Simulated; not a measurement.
# SeF2Cl2, revPBE0: a self-consistent calculation at fixed positions

Program: an electronic-structure code (development build), plane waves with its own PAW datasets. The system is an isolated atom, molecule or cluster in a periodic box.

## Input

Lengths are in Å, energies in eV and positions fractional. Keys for the starting density, mixing and convergence are left out.

```yaml
crystal:
  lattice:
    - [11.798168, 0.0, 0.0]
    - [0.0, 11.798168, 0.0]
    - [0.0, 0.0, 11.798168]
  atoms:
    - { symbol: Se, position: [0.5, 0.5, 0.5] }
    - { symbol: F, position: [0.579883013, 0.579883013, 0.579883013] }
    - { symbol: F, position: [0.579883013, 0.420116987, 0.420116987] }
    - { symbol: Cl, position: [0.401796439, 0.598203561, 0.401796439] }
    - { symbol: Cl, position: [0.401796439, 0.401796439, 0.598203561] }
kpoints:
  mp_grid: { grid: [1, 1, 1], shift: [0, 0, 0] }
magnetization:
  spin_polarized: false
scf:
  occupations: { method: gaussian, width: 0.1455 }
hamiltonian:
  pseudopotentials: { kind: paw }
  xc: revpbe0
basis:
  ecutwfc: 420
```

## Result

- Free energy: -9252.1228 eV per cell, -1850.4246 eV per atom (its zero depends on the PAW datasets)
- Valence electrons: 44
- k-points at the start of the run: 1
- Spin: not polarised

Electrons near each atom are the smooth valence density's integral over a sphere (radii in Å: Se 1.40, F 0.96, Cl 1.28). The spheres may overlap, only waves up to 11 Å⁻¹ are summed, and the values aren't ionic charges.

| Atom | Electrons |
|---|---|
| Se 1 | 17.54 |
| F 2 | 6.88 |
| F 3 | 6.88 |
| Cl 4 | 6.44 |
| Cl 5 | 6.44 |

Long-wave Fourier components of the smooth valence density, as its integral over the cell times exp(-iG·r), in electrons:

| h k l | d, Å | Re | Im |
|---|---|---|---|
| 0 0 1 | 11.798 | -38.4 | 0.00 |
| 0 1 0 | 11.798 | -38.4 | 0.00 |
| 1 0 0 | 11.798 | -38.4 | -1.11 |
| 0 1 1 | 8.343 | 34.9 | 0.00 |
| 0 1 -1 | 8.343 | 32.6 | 0.00 |
| 1 0 1 | 8.343 | 33.7 | 0.32 |
| 1 0 -1 | 8.343 | 33.7 | 0.32 |
| 1 1 0 | 8.343 | 33.7 | 0.32 |
| 1 -1 0 | 8.343 | 33.7 | 0.32 |
| 1 1 1 | 6.812 | -30.6 | -3.70 |
| 1 1 -1 | 6.812 | -29.3 | 4.14 |
| 1 -1 1 | 6.812 | -29.3 | 4.14 |
| 1 -1 -1 | 6.812 | -30.6 | -3.70 |
| 0 0 2 | 5.899 | 24.8 | 0.00 |

This state isn't known to be the ground state.
